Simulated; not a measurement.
# I4, r2SCAN: a self-consistent calculation at fixed positions

Program: an electronic-structure code (development build), plane waves with its own PAW datasets. The cell is strained, with displaced atoms. It was generated, and needn't be a real material.

## Input

Lengths are in Å, energies in eV and positions fractional. Keys for the starting density, mixing and convergence are left out.

```yaml
crystal:
  lattice:
    - [3.670265, 2.420284, -0.008435]
    - [3.722256, -2.498948, -0.027678]
    - [0.048682, -0.039248, -9.902125]
  atoms:
    - { symbol: I, position: [0.196487, 0.816685, 0.898455] }
    - { symbol: I, position: [0.339874, 0.632702, 0.370469] }
    - { symbol: I, position: [0.839565, 0.094983, 0.104329] }
    - { symbol: I, position: [0.65725, 0.379824, 0.584615] }
kpoints:
  mp_grid: { grid: [5, 4, 2], shift: [0.5, 0.5, 0.5] }
magnetization:
  spin_polarized: false
scf:
  occupations: { method: fermi_dirac }
  lower_state_search: "off"
hamiltonian:
  pseudopotentials: { kind: paw }
  xc: r2scan
basis:
  ecutwfc: 500
```

## Result

- Free energy: -30111.6332 eV per cell, -7527.9083 eV per atom (its zero depends on the PAW datasets)
- Energy extrapolated to zero smearing: -30111.6331 eV per cell
- Valence electrons: 68
- k-points at the start of the run: 20
- Spin: not polarised

Electrons near each atom are the smooth valence density's integral over a sphere (radii in Å: I 1.40). The spheres may overlap, only waves up to 11 Å⁻¹ are summed, and the values aren't ionic charges.

| Atom | Electrons |
|---|---|
| I 1 | 15.06 |
| I 2 | 15.08 |
| I 3 | 15.06 |
| I 4 | 15.09 |

Long-wave Fourier components of the smooth valence density, as its integral over the cell times exp(-iG·r), in electrons:

| h k l | d, Å | Re | Im |
|---|---|---|---|
| 0 0 1 | 9.902 | 0.76 | -3.74 |
| 0 0 2 | 4.951 | 13.4 | 1.57 |
| 0 1 0 | 4.135 | -2.07 | 5.11 |
| 1 0 0 | 4.055 | -2.73 | -1.35 |
| 0 1 1 | 3.832 | 24.8 | 2.76 |
| 0 1 -1 | 3.800 | 24.7 | 6.10 |
| 1 0 -1 | 3.754 | 17.6 | -2.48 |
| 1 0 1 | 3.751 | 18.6 | -2.93 |
| 1 1 0 | 3.696 | 45.1 | 3.00 |
| 1 1 1 | 3.473 | 6.02 | 1.59 |
| 1 1 -1 | 3.451 | -5.75 | 5.80 |
| 0 0 3 | 3.300 | 0.76 | 4.14 |
| 0 1 2 | 3.192 | -29.1 | -7.40 |
| 0 1 -2 | 3.155 | 29.1 | 1.91 |

This state isn't known to be the ground state.
